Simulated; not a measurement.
# SnPtTi, a composed functional: a self-consistent calculation at fixed positions

Program: an electronic-structure code (development build), plane waves with its own PAW datasets. The cell is a crystal's, with a point defect. It was generated, and needn't be a real material.

## Input

Lengths are in Å, energies in eV and positions fractional. Keys for the starting density, mixing and convergence are left out.

```yaml
crystal:
  lattice:
    - [-5.9e-05, 3.163567, 3.166125]
    - [3.165087, 0.006589, 3.159477]
    - [3.169284, 3.161116, 0.002391]
  atoms:
    - { symbol: Sn, position: [0.536138, 0.524256, 0.516086] }
    - { symbol: Pt, position: [0.88966, 0.056646, 0.001082] }
    - { symbol: Ti, position: [0.173963, 0.289178, 0.269274] }
kpoints:
  mp_grid: { grid: [3, 3, 3], shift: [0, 0, 0] }
magnetization:
  spin_polarized: false
scf:
  occupations: { method: fermi_dirac, width: 0.0141 }
hamiltonian:
  pseudopotentials: { kind: paw }
  xc:
    exchange: pbe
    correlation: pbe
    exx: { coeff: 0.436, omega: 0.124 }
basis:
  ecutwfc: 420
```

## Result

The hybrid ran on the mesh above. Its free energy and density were then corrected to a 5×5×5 mesh, by adding the change that a PBE run showed between the two meshes.

- Free energy: -21056.8712 eV per cell, -7018.9571 eV per atom (its zero depends on the PAW datasets)
- Valence electrons: 44
- k-points at the start of the run: 14
- Spin: not polarised

Electrons near each atom are the smooth valence density's integral over a sphere (radii in Å: Sn 1.40, Pt 1.40, Ti 1.40). The spheres may overlap, only waves up to 11 Å⁻¹ are summed, and the values aren't ionic charges.

| Atom | Electrons |
|---|---|
| Sn 1 | 12.52 |
| Pt 2 | 17.07 |
| Ti 3 | 10.97 |

Long-wave Fourier components of the smooth valence density, as the integral over the cell of the density times exp(-iG·r), in electrons:

| h k l | d, Å | Re | Im |
|---|---|---|---|
| 1 0 0 | 3.655 | 4.42 | 3.09 |
| 1 1 1 | 3.655 | 2.69 | 16.7 |
| 0 0 1 | 3.652 | 2.29 | -7.27 |
| 0 1 0 | 3.645 | 0.55 | -11.0 |
| 0 1 1 | 3.167 | 11.9 | -3.47 |
| 1 1 0 | 3.162 | 11.4 | -1.12 |
| 1 0 1 | 3.159 | 9.87 | 1.90 |
| 1 0 -1 | 2.239 | 16.1 | 7.17 |
| 1 1 2 | 2.238 | 17.9 | -0.96 |
| 2 1 1 | 2.238 | 13.0 | 5.57 |
| 1 2 1 | 2.236 | 18.0 | -4.54 |
| 1 -1 0 | 2.235 | 13.7 | 9.68 |
| 0 1 -1 | 2.232 | 18.6 | -3.60 |
| 0 1 2 | 1.910 | 2.92 | 3.47 |

This state isn't known to be the ground state.
